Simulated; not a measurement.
# PdLi2O2Fe2BaP2, a composed functional: a self-consistent calculation at fixed positions

Program: an electronic-structure code (development build), plane waves with its own PAW datasets. The cell is a stack of two films. It was generated, and needn't be a real material.

## Input

Lengths are in Å, energies in eV and positions fractional. Keys for the starting density, mixing and convergence are left out.

```yaml
crystal:
  lattice:
    - [3.263427, 0.003206, 0.015674]
    - [0.003566, 3.65708, -0.018338]
    - [0.05516, -0.058022, 11.57731]
  atoms:
    - { symbol: Pd, position: [0.067275, 0.919505, 0.130851] }
    - { symbol: Li, position: [0.571113, 0.399235, 0.282461] }
    - { symbol: Li, position: [0.082652, 0.907558, 0.308817] }
    - { symbol: O, position: [0.565365, 0.918658, 0.031776] }
    - { symbol: O, position: [0.57823, 0.916561, 0.225516] }
    - { symbol: Fe, position: [0.750266, 0.390124, 0.569518] }
    - { symbol: Fe, position: [0.252531, 0.908418, 0.569941] }
    - { symbol: Ba, position: [0.254115, 0.392246, 0.866312] }
    - { symbol: P, position: [0.26122, 0.409151, 0.457279] }
    - { symbol: P, position: [0.757522, 0.887317, 0.688216] }
kpoints:
  mp_grid: { grid: [6, 5, 2], shift: [0.0, 0.5, 0.5] }
magnetization:
  spin_polarized: false
scf:
  occupations: { method: fermi_dirac }
  lower_state_search: "off"
hamiltonian:
  pseudopotentials: { kind: paw }
  xc:
    exchange: { pbe: { weight: 1.0, kappa: 0.936, mu: 0.2427 } }
    correlation: lda
basis:
  ecutwfc: 420
```

## Result

- Free energy: -25245.2896 eV per cell, -2524.5290 eV per atom (its zero depends on the PAW datasets)
- Energy extrapolated to zero smearing: -25245.2033 eV per cell
- Valence electrons: 88
- k-points at the start of the run: 30
- Spin: not polarised

Electrons near each atom are the smooth valence density's integral over a sphere (radii in Å: Pd 1.40, Li 1.40, O 0.95, Fe 1.40, Ba 1.40, P 1.39). The spheres may overlap, only waves up to 11 Å⁻¹ are summed, and the values aren't ionic charges.

| Atom | Electrons |
|---|---|
| Pd 1 | 17.89 |
| Li 2 | 3.53 |
| Li 3 | 4.08 |
| O 4 | 5.68 |
| O 5 | 5.83 |
| Fe 6 | 16.75 |
| Fe 7 | 16.72 |
| Ba 8 | 7.48 |
| P 9 | 5.44 |
| P 10 | 5.27 |

Long-wave Fourier components of the smooth valence density, as its integral over the cell times exp(-iG·r), in electrons:

| h k l | d, Å | Re | Im |
|---|---|---|---|
| 0 0 1 | 11.576 | -11.5 | -2.08 |
| 0 0 2 | 5.788 | 12.9 | -32.9 |
| 0 0 3 | 3.859 | -15.5 | 20.7 |
| 0 1 0 | 3.657 | 17.3 | 7.39 |
| 0 1 -1 | 3.497 | 2.44 | 19.8 |
| 0 1 1 | 3.477 | 18.3 | -6.40 |
| 1 0 0 | 3.263 | 2.25 | -5.03 |
| 1 0 1 | 3.149 | 1.72 | -5.33 |
| 1 0 -1 | 3.133 | 3.48 | 0.74 |
| 0 1 -2 | 3.106 | -12.4 | 15.3 |
| 0 1 2 | 3.078 | 7.40 | -20.4 |
| 0 0 4 | 2.894 | -9.28 | -21.8 |
| 1 0 2 | 2.854 | 1.30 | -9.55 |
| 1 0 -2 | 2.831 | -2.66 | 5.03 |

This state isn't known to be the ground state.
